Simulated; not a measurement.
# La2PdO4, PBE with spin-orbit coupling: a self-consistent calculation at fixed positions

Program: an electronic-structure code (development build), plane waves with its own PAW datasets. The cell matches entry 1000483 of the Crystallography Open Database, at 0.986 times its volume per atom.

## Input

Lengths are in Å, energies in eV and positions fractional. Keys for the starting density, mixing and convergence are left out.

```yaml
crystal:
  lattice:
    - [0.0, 4.035372, 0.0]
    - [4.035372, 0.0, 0.0]
    - [2.017686, 2.017686, -6.279457]
  atoms:
    - { symbol: La, position: [0.351, 0.351, 0.298] }
    - { symbol: La, position: [0.649, 0.649, 0.702] }
    - { symbol: Pd, position: [0.0, 0.0, 0.0], spin: 1, spin_axis: [0.29253, 0.29253, -0.91041] }
    - { symbol: O, position: [0.5, 0.0, 0.0] }
    - { symbol: O, position: [0.0, 0.5, 0.0] }
    - { symbol: O, position: [0.75, 0.25, 0.5] }
    - { symbol: O, position: [0.25, 0.75, 0.5] }
kpoints:
  mp_grid: { grid: [5, 5, 3], shift: [0.0, 0.0, 0.0] }
magnetization:
  noncollinear: true
  spin_orbit: true
scf:
  occupations: { method: fermi_dirac }
hamiltonian:
  pseudopotentials: { kind: paw_fr }
  xc: pbe
basis:
  ecutwfc: 420
```

## Result

- Free energy: -21763.5032 eV per cell, -3109.0719 eV per atom (its zero depends on the PAW datasets)
- Energy extrapolated to zero smearing: -21763.4633 eV per cell
- Valence electrons: 64
- k-points at the start of the run: 24
- Spin: spinor wavefunctions, with every site's spin moment under 0.01 μB

Electrons near each atom are the smooth valence density's integral over a sphere (radii in Å: La 1.40, Pd 1.40, O 0.95). The spheres may overlap, only waves up to 11 Å⁻¹ are summed, and the values aren't ionic charges.

| Atom | Electrons |
|---|---|
| La 1 | 8.29 |
| La 2 | 8.29 |
| Pd 3 | 17.61 |
| O 4 | 5.67 |
| O 5 | 5.67 |
| O 6 | 5.71 |
| O 7 | 5.71 |

Long-wave Fourier components of the smooth valence density, as its integral over the cell times exp(-iG·r), in electrons:

| h k l | d, Å | Re | Im |
|---|---|---|---|
| 0 0 1 | 6.279 | 10.9 | 0.00 |
| 0 1 0 | 3.842 | 6.70 | 0.00 |
| 0 1 1 | 3.842 | 6.70 | 0.00 |
| 1 0 0 | 3.842 | 6.70 | 0.00 |
| 1 0 1 | 3.842 | 6.70 | 0.00 |
| 0 0 2 | 3.140 | 23.2 | 0.00 |
| 0 1 2 | 2.905 | 18.5 | 0.00 |
| 0 1 -1 | 2.905 | 18.5 | 0.00 |
| 1 0 2 | 2.905 | 18.5 | 0.00 |
| 1 0 -1 | 2.905 | 18.5 | 0.00 |
| 1 1 1 | 2.853 | 1.05 | 0.00 |
| 1 -1 0 | 2.853 | 1.05 | 0.00 |
| 1 1 0 | 2.598 | 8.56 | 0.00 |
| 1 1 2 | 2.598 | 8.56 | 0.00 |

This state isn't known to be the ground state.
